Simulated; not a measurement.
# Cu2CdSnS4, r2SCAN: a self-consistent calculation at fixed positions

Program: an electronic-structure code (development build), plane waves with its own PAW datasets. The cell is a known structure type with other elements put in, then strained and with its atoms displaced. It was generated, and needn't be a real material.

## Input

Lengths are in Å, energies in eV and positions fractional. Keys for the starting density, mixing and convergence are left out.

```yaml
crystal:
  lattice:
    - [-0.054001, 5.69506, -0.016795]
    - [5.579116, -0.054001, -0.06003]
    - [2.822483, 2.837295, -5.532044]
  atoms:
    - { symbol: Cu, position: [0.014924, 0.007794, 0.986118] }
    - { symbol: Cu, position: [0.734879, 0.234825, 0.51502] }
    - { symbol: Cd, position: [0.239629, 0.729744, 0.511787] }
    - { symbol: Sn, position: [0.496847, 0.503752, 0.003333] }
    - { symbol: S, position: [0.375433, 0.882826, 0.74528] }
    - { symbol: S, position: [0.139958, 0.127912, 0.254685] }
    - { symbol: S, position: [0.866448, 0.352292, 0.757288] }
    - { symbol: S, position: [0.62592, 0.619876, 0.274829] }
kpoints:
  mp_grid: { grid: [4, 4, 4], shift: [0.5, 0.0, 0.5] }
magnetization:
  spin_polarized: true
scf:
  occupations: { method: fermi_dirac, width: 0.0353 }
hamiltonian:
  pseudopotentials: { kind: paw }
  xc: r2scan
basis:
  ecutwfc: 500
```

## Result

- Free energy: -31196.0733 eV per cell, -3899.5092 eV per atom (its zero depends on the PAW datasets)
- Energy extrapolated to zero smearing: -31196.0733 eV per cell
- Valence electrons: 96
- k-points at the start of the run: 32
- Spin: collinear, with every site's spin moment under 0.01 μB

Electrons near each atom are the smooth valence density's integral over a sphere (radii in Å: Cu 1.40, Cd 1.40, Sn 1.40, S 1.32). The spheres may overlap, only waves up to 11 Å⁻¹ are summed, and the values aren't ionic charges.

| Atom | Electrons |
|---|---|
| Cu 1 | 18.41 |
| Cu 2 | 18.54 |
| Cd 3 | 18.95 |
| Sn 4 | 12.26 |
| S 5 | 5.46 |
| S 6 | 5.47 |
| S 7 | 5.44 |
| S 8 | 5.40 |

Long-wave Fourier components of the smooth valence density, as its integral over the cell times exp(-iG·r), in electrons:

| h k l | d, Å | Re | Im |
|---|---|---|---|
| 0 0 1 | 5.493 | -6.72 | 4.22 |
| 1 0 1 | 5.069 | 6.40 | -0.25 |
| 1 0 0 | 5.042 | 4.99 | -1.85 |
| 0 1 1 | 5.017 | 7.55 | 1.39 |
| 0 1 0 | 4.930 | 6.04 | -1.53 |
| 1 -1 0 | 4.023 | -5.87 | 0.41 |
| 1 1 1 | 3.947 | -5.70 | -3.02 |
| 1 -1 -1 | 3.263 | 52.7 | 12.2 |
| 1 1 2 | 3.236 | 53.8 | 12.5 |
| 1 -1 1 | 3.228 | 51.5 | -14.3 |
| 1 1 0 | 3.175 | 51.7 | -8.14 |
| 0 1 2 | 3.092 | 4.83 | 1.14 |
| 1 0 2 | 3.089 | 6.23 | 2.38 |
| 1 0 -1 | 3.071 | 7.93 | -4.10 |

This state isn't known to be the ground state.
